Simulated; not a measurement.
# I4As4S4, r2SCAN: a self-consistent calculation at fixed positions

Program: an electronic-structure code (development build), plane waves with its own PAW datasets. The cell is a known structure type with other elements put in, then strained and with its atoms displaced. It was generated, and needn't be a real material.

## Input

Lengths are in Å, energies in eV and positions fractional. Keys for the starting density, mixing and convergence are left out.

```yaml
crystal:
  lattice:
    - [6.937346, -0.012289, -0.028145]
    - [-0.012289, 6.84504, -0.028787]
    - [-0.028145, -0.028787, 6.803926]
  atoms:
    - { symbol: I, position: [0.016685, 0.029834, 0.967891] }
    - { symbol: I, position: [0.521422, 0.01392, 0.500359] }
    - { symbol: I, position: [0.521112, 0.532005, 0.010246] }
    - { symbol: I, position: [0.008947, 0.493593, 0.508856] }
    - { symbol: As, position: [0.605227, 0.61411, 0.606684] }
    - { symbol: As, position: [0.879623, 0.378137, 0.108919] }
    - { symbol: As, position: [0.094654, 0.877887, 0.376282] }
    - { symbol: As, position: [0.388606, 0.133079, 0.865822] }
    - { symbol: S, position: [0.348339, 0.358254, 0.371864] }
    - { symbol: S, position: [0.102988, 0.629521, 0.860026] }
    - { symbol: S, position: [0.909152, 0.121764, 0.614587] }
    - { symbol: S, position: [0.638993, 0.860023, 0.103405] }
kpoints:
  mp_grid: { grid: [3, 3, 3], shift: [0.5, 0.0, 0.0] }
magnetization:
  spin_polarized: false
scf:
  occupations: { method: fermi_dirac }
  lower_state_search: "off"
hamiltonian:
  pseudopotentials: { kind: paw }
  xc: r2scan
basis:
  ecutwfc: 500
```

## Result

- Free energy: -53182.0607 eV per cell, -4431.8384 eV per atom (its zero depends on the PAW datasets)
- Energy extrapolated to zero smearing: -53181.9198 eV per cell
- Valence electrons: 152
- k-points at the start of the run: 14
- Spin: not polarised

Electrons near each atom are the smooth valence density's integral over a sphere (radii in Å: I 1.40, As 1.40, S 1.32). The spheres may overlap, only waves up to 11 Å⁻¹ are summed, and the values aren't ionic charges.

| Atom | Electrons |
|---|---|
| I 1 | 15.01 |
| I 2 | 14.96 |
| I 3 | 14.99 |
| I 4 | 14.96 |
| As 5 | 13.63 |
| As 6 | 13.71 |
| As 7 | 13.62 |
| As 8 | 13.70 |
| S 9 | 5.11 |
| S 10 | 5.10 |
| S 11 | 5.18 |
| S 12 | 5.16 |

Long-wave Fourier components of the smooth valence density, as its integral over the cell times exp(-iG·r), in electrons:

| h k l | d, Å | Re | Im |
|---|---|---|---|
| 1 0 0 | 6.937 | 2.27 | 2.27 |
| 0 1 0 | 6.845 | -0.91 | -2.68 |
| 0 0 1 | 6.804 | -1.10 | 3.91 |
| 1 -1 0 | 4.881 | 4.02 | -11.9 |
| 1 0 -1 | 4.878 | -2.36 | 14.7 |
| 1 1 0 | 4.864 | -1.13 | -18.3 |
| 0 1 -1 | 4.846 | -3.03 | -16.8 |
| 1 0 1 | 4.838 | 2.00 | -12.1 |
| 0 1 1 | 4.805 | 1.43 | -11.6 |
| 1 1 -1 | 3.979 | 23.2 | -1.41 |
| 1 -1 1 | 3.966 | 23.9 | 7.80 |
| 1 -1 -1 | 3.966 | 22.6 | -8.43 |
| 1 1 1 | 3.935 | 24.1 | -19.1 |
| 2 0 0 | 3.469 | 53.4 | -8.68 |

This state isn't known to be the ground state.
